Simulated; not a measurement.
# Nd2Cu2Ga6, a composed functional: a self-consistent calculation at fixed positions

Program: an electronic-structure code (development build), plane waves with its own PAW datasets. The cell is strained, with displaced atoms. It was generated, and needn't be a real material.

## Input

Lengths are in Å, energies in eV and positions fractional. Keys for the starting density, mixing and convergence are left out.

```yaml
crystal:
  lattice:
    - [0.002409, 8.170907, 0.13339]
    - [4.02721, 0.001205, 0.015354]
    - [1.995141, 1.960511, -5.034012]
  atoms:
    - { symbol: Nd, position: [0.27704, 0.548249, 0.869954] }
    - { symbol: Nd, position: [0.785267, 0.578367, 0.845073] }
    - { symbol: Cu, position: [0.083923, 0.207952, 0.618143] }
    - { symbol: Cu, position: [0.601565, 0.188144, 0.627531] }
    - { symbol: Ga, position: [0.479409, 0.968581, 0.07478] }
    - { symbol: Ga, position: [0.980253, 0.959114, 0.072655] }
    - { symbol: Ga, position: [0.408166, 0.331671, 0.363713] }
    - { symbol: Ga, position: [0.904811, 0.340118, 0.358361] }
    - { symbol: Ga, position: [0.15282, 0.821603, 0.357402] }
    - { symbol: Ga, position: [0.674662, 0.847494, 0.346995] }
kpoints:
  mp_grid: { grid: [3, 5, 4], shift: [0.5, 0.5, 0.0] }
magnetization:
  spin_polarized: false
scf:
  occupations: { method: fermi_dirac, width: 0.0141 }
  lower_state_search: "off"
hamiltonian:
  pseudopotentials: { kind: paw }
  xc: { exchange: { slater: 0.14, pbe: 0.86 }, correlation: vwn5 }
basis:
  ecutwfc: 420
```

## Result

- Free energy: -50827.9734 eV per cell, -5082.7973 eV per atom (its zero depends on the PAW datasets)
- Energy extrapolated to zero smearing: -50827.9529 eV per cell
- Valence electrons: 144
- k-points at the start of the run: 31
- Spin: not polarised

Electrons near each atom are the smooth valence density's integral over a sphere (radii in Å: Nd 1.40, Cu 1.40, Ga 1.40). The spheres may overlap, only waves up to 11 Å⁻¹ are summed, and the values aren't ionic charges.

| Atom | Electrons |
|---|---|
| Nd 1 | 11.64 |
| Nd 2 | 11.66 |
| Cu 3 | 18.97 |
| Cu 4 | 18.94 |
| Ga 5 | 12.48 |
| Ga 6 | 12.55 |
| Ga 7 | 12.28 |
| Ga 8 | 12.40 |
| Ga 9 | 12.34 |
| Ga 10 | 12.33 |

Long-wave Fourier components of the smooth valence density, as its integral over the cell times exp(-iG·r), in electrons:

| h k l | d, Å | Re | Im |
|---|---|---|---|
| 1 0 0 | 7.664 | 3.02 | 2.56 |
| 1 0 1 | 5.128 | -3.15 | -2.12 |
| 0 0 1 | 5.073 | -19.4 | -5.05 |
| 2 0 0 | 3.832 | 15.2 | -16.7 |
| 0 1 0 | 3.753 | 14.5 | -19.1 |
| 2 0 1 | 3.746 | 17.3 | 17.4 |
| 0 1 1 | 3.733 | 20.1 | 16.5 |
| 1 0 -1 | 3.683 | -0.78 | -1.63 |
| 1 -1 0 | 3.551 | -1.78 | 1.92 |
| 1 1 1 | 3.544 | 0.93 | -0.32 |
| 1 1 0 | 3.215 | -2.17 | 4.33 |
| 1 -1 -1 | 3.196 | 3.09 | -0.49 |
| 2 1 1 | 2.868 | 23.1 | 3.17 |
| 2 -1 0 | 2.867 | 22.6 | -0.60 |

This state isn't known to be the ground state.
